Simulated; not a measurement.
# Cl6KBi2Mo, PBE: a self-consistent calculation at fixed positions

Program: an electronic-structure code (development build), plane waves with its own PAW datasets. The cell is a known structure type with other elements put in, at an estimated volume. It was generated, and needn't be a real material.

## Input

Lengths are in Å, energies in eV and positions fractional. Keys for the starting density, mixing and convergence are left out.

```yaml
crystal:
  lattice:
    - [0.0, 5.162444, 5.162444]
    - [5.162444, 0.0, 5.162444]
    - [5.162444, 5.162444, 0.0]
  atoms:
    - { symbol: Cl, position: [0.773, 0.227, 0.227] }
    - { symbol: Cl, position: [0.227, 0.773, 0.227] }
    - { symbol: Cl, position: [0.227, 0.773, 0.773] }
    - { symbol: Cl, position: [0.773, 0.227, 0.773] }
    - { symbol: Cl, position: [0.227, 0.227, 0.773] }
    - { symbol: Cl, position: [0.773, 0.773, 0.227] }
    - { symbol: K, position: [0.5, 0.5, 0.5] }
    - { symbol: Bi, position: [0.25, 0.25, 0.25] }
    - { symbol: Bi, position: [0.75, 0.75, 0.75] }
    - { symbol: Mo, position: [0.0, 0.0, 0.0] }
kpoints:
  mp_grid: { grid: [3, 3, 3], shift: [0.0, 0.0, 0.0] }
magnetization:
  spin_polarized: false
scf:
  occupations: { method: fermi_dirac, width: 0.0601 }
  lower_state_search: "off"
hamiltonian:
  pseudopotentials: { kind: paw }
  xc: pbe
basis:
  ecutwfc: 420
```

## Result

- Free energy: -37768.4984 eV per cell, -3776.8498 eV per atom (its zero depends on the PAW datasets)
- Energy extrapolated to zero smearing: -37768.4290 eV per cell
- Valence electrons: 95
- k-points at the start of the run: 4
- Spin: not polarised

Electrons near each atom are the smooth valence density's integral over a sphere (radii in Å: Cl 1.28, K 1.40, Bi 1.40, Mo 1.40). The spheres may overlap, only waves up to 11 Å⁻¹ are summed, and the values aren't ionic charges.

| Atom | Electrons |
|---|---|
| Cl 1 | 6.24 |
| Cl 2 | 6.24 |
| Cl 3 | 6.24 |
| Cl 4 | 6.24 |
| Cl 5 | 6.24 |
| Cl 6 | 6.24 |
| K 7 | 7.95 |
| Bi 8 | 12.54 |
| Bi 9 | 12.54 |
| Mo 10 | 12.85 |

Long-wave Fourier components of the smooth valence density, as its integral over the cell times exp(-iG·r), in electrons:

| h k l | d, Å | Re | Im |
|---|---|---|---|
| 0 0 1 | 5.961 | 9.35 | 0.00 |
| 0 1 0 | 5.961 | 9.35 | 0.00 |
| 1 0 0 | 5.961 | 9.35 | 0.00 |
| 1 1 1 | 5.961 | 9.35 | 0.00 |
| 0 1 1 | 5.162 | 6.49 | 0.00 |
| 1 0 1 | 5.162 | 6.49 | 0.00 |
| 1 1 0 | 5.162 | 6.49 | 0.00 |
| 0 1 -1 | 3.650 | 25.5 | 0.00 |
| 1 0 -1 | 3.650 | 25.5 | 0.00 |
| 1 1 2 | 3.650 | 25.5 | 0.00 |
| 1 2 1 | 3.650 | 25.5 | 0.00 |
| 1 -1 0 | 3.650 | 25.5 | 0.00 |
| 2 1 1 | 3.650 | 25.5 | 0.00 |
| 0 1 2 | 3.113 | 1.74 | 0.00 |

This state isn't known to be the ground state.
